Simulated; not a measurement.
# Zn8S7, r2SCAN: a self-consistent calculation at fixed positions

Program: an electronic-structure code (development build), plane waves with its own PAW datasets. The cell is a crystal's, with a point defect. It was generated, and needn't be a real material.

## Input

Lengths are in Å, energies in eV and positions fractional. Keys for the starting density, mixing and convergence are left out.

```yaml
crystal:
  lattice:
    - [0.0, 5.41269109, 5.41269109]
    - [5.41269109, 0.0, 5.41269109]
    - [5.41269109, 5.41269109, 0.0]
  atoms:
    - { symbol: Zn, position: [0.0, 0.0, 0.0] }
    - { symbol: Zn, position: [0.0, 0.0, 0.5] }
    - { symbol: Zn, position: [0.0, 0.5, 0.0] }
    - { symbol: Zn, position: [0.995488349, 0.501503884, 0.501503884], spin: 0.25 }
    - { symbol: Zn, position: [0.5, 0.0, 0.0] }
    - { symbol: Zn, position: [0.501503884, 0.995488349, 0.501503884], spin: 0.25 }
    - { symbol: Zn, position: [0.501503884, 0.501503884, 0.995488349], spin: 0.25 }
    - { symbol: Zn, position: [0.501503884, 0.501503884, 0.501503884], spin: 0.25 }
    - { symbol: S, position: [0.125, 0.125, 0.125] }
    - { symbol: S, position: [0.125, 0.125, 0.625] }
    - { symbol: S, position: [0.125, 0.625, 0.125] }
    - { symbol: S, position: [0.125, 0.625, 0.625] }
    - { symbol: S, position: [0.625, 0.125, 0.125] }
    - { symbol: S, position: [0.625, 0.125, 0.625] }
    - { symbol: S, position: [0.625, 0.625, 0.125] }
kpoints:
  mp_grid: { grid: [3, 3, 3], shift: [0.0, 0.0, 0.0] }
magnetization:
  spin_polarized: true
scf:
  occupations: { method: fermi_dirac, width: 0.0107 }
hamiltonian:
  pseudopotentials: { kind: paw }
  xc: r2scan
basis:
  ecutwfc: 500
total_charge: 1
```

## Result

- Free energy: -32963.2580 eV per cell, -2197.5505 eV per atom (its zero depends on the PAW datasets)
- Energy extrapolated to zero smearing: -32963.2572 eV per cell
- Valence electrons: 137
- k-points at the start of the run: 4
- Spin: collinear, with every site's spin moment under 0.01 μB

Electrons near each atom are the smooth valence density's integral over a sphere (radii in Å: Zn 1.40, S 1.32). The spheres may overlap, only waves up to 11 Å⁻¹ are summed, and the values aren't ionic charges.

| Atom | Electrons |
|---|---|
| Zn 1 | 11.40 |
| Zn 2 | 11.40 |
| Zn 3 | 11.40 |
| Zn 4 | 11.16 |
| Zn 5 | 11.40 |
| Zn 6 | 11.16 |
| Zn 7 | 11.16 |
| Zn 8 | 11.16 |
| S 9 | 5.44 |
| S 10 | 5.41 |
| S 11 | 5.41 |
| S 12 | 5.41 |
| S 13 | 5.41 |
| S 14 | 5.41 |
| S 15 | 5.41 |

Long-wave Fourier components of the smooth valence density, as its integral over the cell times exp(-iG·r), in electrons:

| h k l | d, Å | Re | Im |
|---|---|---|---|
| 0 0 1 | 6.250 | 3.68 | -3.03 |
| 0 1 0 | 6.250 | 3.68 | -3.03 |
| 1 0 0 | 6.250 | 3.68 | -3.03 |
| 1 1 1 | 6.250 | -3.68 | -3.03 |
| 0 1 1 | 5.413 | 0.00 | 3.99 |
| 1 0 1 | 5.413 | 0.00 | 3.99 |
| 1 1 0 | 5.413 | 0.00 | 3.99 |
| 0 1 -1 | 3.827 | -3.68 | 0.00 |
| 1 0 -1 | 3.827 | -3.68 | 0.00 |
| 1 1 2 | 3.827 | 3.68 | 0.00 |
| 1 2 1 | 3.827 | 3.68 | 0.00 |
| 1 -1 0 | 3.827 | -3.68 | 0.00 |
| 2 1 1 | 3.827 | 3.68 | 0.00 |
| 0 1 2 | 3.264 | -2.10 | -1.98 |

This state isn't known to be the ground state.
